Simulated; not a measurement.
# Yb2Pt4, PBE: a self-consistent calculation at fixed positions

Program: an electronic-structure code (development build), plane waves with its own PAW datasets. The cell matches entry 1523876 of the Crystallography Open Database, at 1.049 times its volume per atom.

## Input

Lengths are in Å, energies in eV and positions fractional. Keys for the starting density, mixing and convergence are left out.

```yaml
crystal:
  lattice:
    - [0.0, 3.83371704, 3.83371704]
    - [3.83371704, 0.0, 3.83371704]
    - [3.83371704, 3.83371704, 0.0]
  atoms:
    - { symbol: Yb, position: [0.0, 0.0, 0.0] }
    - { symbol: Yb, position: [0.25, 0.25, 0.25] }
    - { symbol: Pt, position: [0.625, 0.625, 0.625] }
    - { symbol: Pt, position: [0.125, 0.625, 0.625] }
    - { symbol: Pt, position: [0.625, 0.625, 0.125] }
    - { symbol: Pt, position: [0.625, 0.125, 0.625] }
kpoints:
  mp_grid: { grid: [4, 4, 4], shift: [0.0, 0.0, 0.0] }
magnetization:
  spin_polarized: false
scf:
  occupations: { method: fermi_dirac, width: 0.1404 }
hamiltonian:
  pseudopotentials: { kind: paw }
  xc: pbe
basis:
  ecutwfc: 420
```

## Result

- Free energy: -77688.4966 eV per cell, -12948.0828 eV per atom (its zero depends on the PAW datasets)
- Energy extrapolated to zero smearing: -77688.2166 eV per cell
- Valence electrons: 120
- k-points at the start of the run: 8
- Spin: not polarised

Electrons near each atom are the smooth valence density's integral over a sphere (radii in Å: Yb 1.40, Pt 1.40). The spheres may overlap, only waves up to 11 Å⁻¹ are summed, and the values aren't ionic charges.

| Atom | Electrons |
|---|---|
| Yb 1 | 22.06 |
| Yb 2 | 22.06 |
| Pt 3 | 17.10 |
| Pt 4 | 17.10 |
| Pt 5 | 17.10 |
| Pt 6 | 17.10 |

Long-wave Fourier components of the smooth valence density, as its integral over the cell times exp(-iG·r), in electrons:

| h k l | d, Å | Re | Im |
|---|---|---|---|
| 0 0 1 | 4.427 | -0.35 | 0.35 |
| 0 1 0 | 4.427 | -0.35 | 0.35 |
| 1 0 0 | 4.427 | -0.35 | 0.35 |
| 1 1 1 | 4.427 | -0.35 | -0.35 |
| 0 1 -1 | 2.711 | 30.7 | 0.00 |
| 1 0 -1 | 2.711 | 30.7 | 0.00 |
| 1 1 2 | 2.711 | 30.7 | 0.00 |
| 1 2 1 | 2.711 | 30.7 | 0.00 |
| 1 -1 0 | 2.711 | 30.7 | 0.00 |
| 2 1 1 | 2.711 | 30.7 | 0.00 |
| 0 1 2 | 2.312 | 25.0 | 25.0 |
| 0 2 1 | 2.312 | 25.0 | 25.0 |
| 1 0 2 | 2.312 | 25.0 | 25.0 |
| 1 1 -1 | 2.312 | 25.0 | -25.0 |

This state isn't known to be the ground state.
